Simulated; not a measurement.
# BaTiO3, PBE with spin-orbit coupling: a self-consistent calculation at fixed positions

Program: an electronic-structure code (development build), plane waves with its own PAW datasets. The cell matches entry 9014756 of the Crystallography Open Database, at 0.962 times its volume per atom.

## Input

Lengths are in Å, energies in eV and positions fractional. Keys for the starting density, mixing and convergence are left out.

```yaml
crystal:
  lattice:
    - [3.95244431, 0.0, 0.0]
    - [0.01020661, 3.95243443, 0.0]
    - [0.01020661, 0.01018686, 3.95241469]
  atoms:
    - { symbol: Ba, position: [0.0, 0.0, 0.0] }
    - { symbol: Ti, position: [0.486, 0.486, 0.486], spin: 1, spin_axis: [0.00258, 0.00258, 0.99999] }
    - { symbol: O, position: [0.5084, 0.5084, 0.0185] }
    - { symbol: O, position: [0.0185, 0.5084, 0.5084] }
    - { symbol: O, position: [0.5084, 0.0185, 0.5084] }
kpoints:
  mp_grid: { grid: [5, 5, 5], shift: [0.0, 0.0, 0.0] }
magnetization:
  noncollinear: true
  spin_orbit: true
scf:
  occupations: { method: fermi_dirac, width: 0.0369 }
hamiltonian:
  pseudopotentials: { kind: paw_fr }
  xc: pbe
basis:
  ecutwfc: 420
```

## Result

- Free energy: -10164.2938 eV per cell, -2032.8588 eV per atom (its zero depends on the PAW datasets)
- Energy extrapolated to zero smearing: -10164.2938 eV per cell
- Valence electrons: 40
- k-points at the start of the run: 125
- Spin: spinor wavefunctions, with every site's spin moment under 0.01 μB

Electrons near each atom are the smooth valence density's integral over a sphere (radii in Å: Ba 1.40, Ti 1.40, O 0.95). The spheres may overlap, only waves up to 11 Å⁻¹ are summed, and the values aren't ionic charges.

| Atom | Electrons |
|---|---|
| Ba 1 | 7.48 |
| Ti 2 | 12.18 |
| O 3 | 5.75 |
| O 4 | 5.75 |
| O 5 | 5.75 |

Long-wave Fourier components of the smooth valence density, as its integral over the cell times exp(-iG·r), in electrons:

| h k l | d, Å | Re | Im |
|---|---|---|---|
| 0 1 0 | 3.952 | -8.52 | -0.83 |
| 1 0 0 | 3.952 | -8.52 | -0.83 |
| 0 0 1 | 3.952 | -8.52 | -0.83 |
| 0 1 1 | 2.798 | 5.47 | 2.24 |
| 1 1 0 | 2.798 | 5.47 | 2.24 |
| 1 0 1 | 2.798 | 5.47 | 2.24 |
| 1 -1 0 | 2.791 | 5.47 | 0.00 |
| 1 0 -1 | 2.791 | 5.47 | 0.00 |
| 0 1 -1 | 2.791 | 5.47 | 0.00 |
| 1 1 1 | 2.288 | 6.85 | -3.91 |
| 1 -1 -1 | 2.280 | 6.86 | 1.31 |
| 1 -1 1 | 2.280 | 6.86 | -1.31 |
| 1 1 -1 | 2.280 | 6.86 | -1.31 |
| 0 2 0 | 1.976 | 14.4 | -0.53 |

This state isn't known to be the ground state.
